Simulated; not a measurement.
# BiF2, r2SCAN: a self-consistent calculation at fixed positions

Program: an electronic-structure code (development build), plane waves with its own PAW datasets. The system is an isolated atom, molecule or cluster in a periodic box.

## Input

Lengths are in Å, energies in eV and positions fractional. Keys for the starting density, mixing and convergence are left out.

```yaml
crystal:
  lattice:
    - [7.61244, 0.0, 0.0]
    - [0.0, 10.265638, 0.0]
    - [0.0, 0.0, 10.139093]
  atoms:
    - { symbol: Bi, position: [0.503404027, 0.495042908, 0.500604389] }
    - { symbol: F, position: [0.507660526, 0.634907752, 0.630351072] }
    - { symbol: F, position: [0.492339474, 0.365092248, 0.369648928] }
kpoints:
  mp_grid: { grid: [1, 1, 1], shift: [0.0, 0.0, 0.0] }
magnetization:
  spin_polarized: false
scf:
  occupations: { method: fermi_dirac }
  lower_state_search: "off"
hamiltonian:
  pseudopotentials: { kind: paw }
  xc: r2scan
total_charge: -1
basis:
  ecutwfc: 500
```

## Result

- Free energy: -14029.2559 eV per cell, -4676.4186 eV per atom (its zero depends on the PAW datasets)
- Energy extrapolated to zero smearing: -14029.1206 eV per cell
- Valence electrons: 30
- k-points at the start of the run: 1
- Spin: not polarised

Electrons near each atom are the smooth valence density's integral over a sphere (radii in Å: Bi 1.40, F 0.96). The spheres may overlap, only waves up to 11 Å⁻¹ are summed, and the values aren't ionic charges.

| Atom | Electrons |
|---|---|
| Bi 1 | 13.20 |
| F 2 | 6.79 |
| F 3 | 6.82 |

Long-wave Fourier components of the smooth valence density, as its integral over the cell times exp(-iG·r), in electrons:

| h k l | d, Å | Re | Im |
|---|---|---|---|
| 0 1 0 | 10.266 | -23.6 | -0.41 |
| 0 0 1 | 10.139 | -23.8 | 0.08 |
| 1 0 0 | 7.612 | -27.4 | 0.29 |
| 0 1 1 | 7.214 | 11.8 | 0.33 |
| 0 1 -1 | 7.214 | 27.0 | 0.46 |
| 1 1 0 | 6.115 | 21.0 | 0.10 |
| 1 -1 0 | 6.115 | 22.0 | -0.64 |
| 1 0 1 | 6.088 | 21.3 | -0.34 |
| 1 0 -1 | 6.088 | 22.3 | -0.20 |
| 1 1 1 | 5.236 | -9.78 | -0.04 |
| 1 1 -1 | 5.236 | -25.0 | -0.16 |
| 1 -1 1 | 5.236 | -25.0 | 0.66 |
| 1 -1 -1 | 5.236 | -11.0 | 0.55 |
| 0 2 0 | 5.133 | 9.78 | 0.70 |

This state isn't known to be the ground state.
